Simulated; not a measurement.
# Os2Ga4, a composed functional: a self-consistent calculation at fixed positions

Program: an electronic-structure code (development build), plane waves with its own PAW datasets. The cell is disordered. It was generated, and needn't be a real material.

## Input

Lengths are in Å, energies in eV and positions fractional. Keys for the starting density, mixing and convergence are left out.

```yaml
crystal:
  lattice:
    - [5.564871, -0.363051, 0.244017]
    - [0.37501, 4.255284, 0.480306]
    - [-0.485558, 0.043689, 3.908665]
  atoms:
    - { symbol: Os, position: [0.987786, 0.823557, 0.396664] }
    - { symbol: Os, position: [0.307458, 0.849016, 0.937603] }
    - { symbol: Ga, position: [0.421197, 0.386425, 0.619931] }
    - { symbol: Ga, position: [0.730176, 0.990873, 0.839411] }
    - { symbol: Ga, position: [0.047459, 0.360856, 0.870512] }
    - { symbol: Ga, position: [0.738432, 0.359458, 0.257456] }
kpoints:
  mp_grid: { grid: [3, 4, 5], shift: [0.0, 0.0, 0.0] }
magnetization:
  spin_polarized: false
scf:
  occupations: { method: gaussian, width: 0.2743 }
  lower_state_search: "off"
hamiltonian:
  pseudopotentials: { kind: paw }
  xc: { exchange: r2scan, correlation: pbe }
basis:
  ecutwfc: 500
```

## Result

- Free energy: -37946.3157 eV per cell, -6324.3860 eV per atom (its zero depends on the PAW datasets)
- Energy extrapolated to zero smearing: -37946.2303 eV per cell
- Valence electrons: 84
- k-points at the start of the run: 31
- Spin: not polarised

Electrons near each atom are the smooth valence density's integral over a sphere (radii in Å: Os 1.40, Ga 1.40). The spheres may overlap, only waves up to 11 Å⁻¹ are summed, and the values aren't ionic charges.

| Atom | Electrons |
|---|---|
| Os 1 | 15.04 |
| Os 2 | 14.98 |
| Ga 3 | 12.38 |
| Ga 4 | 12.71 |
| Ga 5 | 12.53 |
| Ga 6 | 12.49 |

Long-wave Fourier components of the smooth valence density, as its integral over the cell times exp(-iG·r), in electrons:

| h k l | d, Å | Re | Im |
|---|---|---|---|
| 1 0 0 | 5.560 | 7.24 | 2.50 |
| 0 1 0 | 4.269 | 1.36 | -2.19 |
| 0 0 1 | 3.901 | 5.95 | 10.5 |
| 1 1 0 | 3.448 | 11.1 | 8.78 |
| 1 -1 0 | 3.328 | -6.49 | -1.55 |
| 1 0 -1 | 3.327 | -10.2 | 3.56 |
| 1 0 1 | 3.074 | 11.2 | -9.33 |
| 0 1 1 | 3.058 | 11.7 | 4.65 |
| 2 0 0 | 2.780 | -3.10 | 5.81 |
| 0 1 -1 | 2.729 | 3.85 | -3.56 |
| 1 -1 -1 | 2.725 | 2.06 | 11.9 |
| 1 1 1 | 2.636 | -13.5 | -27.5 |
| 1 1 -1 | 2.534 | 0.62 | -4.28 |
| 1 -1 1 | 2.374 | -35.6 | 17.3 |

This state isn't known to be the ground state.
